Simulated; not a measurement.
# F6Cs2KNi, a composed functional: a self-consistent calculation at fixed positions

Program: an electronic-structure code (development build), plane waves with its own PAW datasets. The cell is a known structure type with other elements put in, at an estimated volume. It was generated, and needn't be a real material.

## Input

Lengths are in Å, energies in eV and positions fractional. Keys for the starting density, mixing and convergence are left out.

```yaml
crystal:
  lattice:
    - [0.0, 4.43900135, 4.43900135]
    - [4.43900135, 0.0, 4.43900135]
    - [4.43900135, 4.43900135, 0.0]
  atoms:
    - { symbol: F, position: [0.78, 0.22, 0.22] }
    - { symbol: F, position: [0.22, 0.78, 0.22] }
    - { symbol: F, position: [0.22, 0.78, 0.78] }
    - { symbol: F, position: [0.78, 0.22, 0.78] }
    - { symbol: F, position: [0.22, 0.22, 0.78] }
    - { symbol: F, position: [0.78, 0.78, 0.22] }
    - { symbol: Cs, position: [0.25, 0.25, 0.25] }
    - { symbol: Cs, position: [0.75, 0.75, 0.75] }
    - { symbol: K, position: [0.5, 0.5, 0.5] }
    - { symbol: Ni, position: [0.0, 0.0, 0.0] }
kpoints:
  mp_grid: { grid: [4, 4, 4], shift: [0.0, 0.0, 0.0] }
magnetization:
  spin_polarized: false
scf:
  occupations: { method: fermi_dirac, width: 0.0563 }
  lower_state_search: "off"
hamiltonian:
  pseudopotentials: { kind: paw }
  xc: { exchange: pbe, correlation: lda }
basis:
  ecutwfc: 420
```

## Result

- Free energy: -23810.2258 eV per cell, -2381.0226 eV per atom (its zero depends on the PAW datasets)
- Energy extrapolated to zero smearing: -23810.1680 eV per cell
- Valence electrons: 87
- k-points at the start of the run: 8
- Spin: not polarised

Electrons near each atom are the smooth valence density's integral over a sphere (radii in Å: F 0.96, Cs 1.40, K 1.40, Ni 1.38). The spheres may overlap, only waves up to 11 Å⁻¹ are summed, and the values aren't ionic charges.

| Atom | Electrons |
|---|---|
| F 1 | 6.69 |
| F 2 | 6.69 |
| F 3 | 6.69 |
| F 4 | 6.69 |
| F 5 | 6.69 |
| F 6 | 6.69 |
| Cs 7 | 6.72 |
| Cs 8 | 6.72 |
| K 9 | 7.96 |
| Ni 10 | 17.89 |

Long-wave Fourier components of the smooth valence density, as its integral over the cell times exp(-iG·r), in electrons:

| h k l | d, Å | Re | Im |
|---|---|---|---|
| 0 0 1 | 5.126 | 16.1 | 0.00 |
| 0 1 0 | 5.126 | 16.1 | 0.00 |
| 1 0 0 | 5.126 | 16.1 | 0.00 |
| 1 1 1 | 5.126 | 16.1 | 0.00 |
| 0 1 1 | 4.439 | 25.0 | 0.00 |
| 1 0 1 | 4.439 | 25.0 | 0.00 |
| 1 1 0 | 4.439 | 25.0 | 0.00 |
| 0 1 -1 | 3.139 | 15.7 | 0.00 |
| 1 0 -1 | 3.139 | 15.7 | 0.00 |
| 1 1 2 | 3.139 | 15.7 | 0.00 |
| 1 2 1 | 3.139 | 15.7 | 0.00 |
| 1 -1 0 | 3.139 | 15.7 | 0.00 |
| 2 1 1 | 3.139 | 15.7 | 0.00 |
| 1 1 -1 | 2.677 | 6.39 | 0.00 |

This state isn't known to be the ground state.
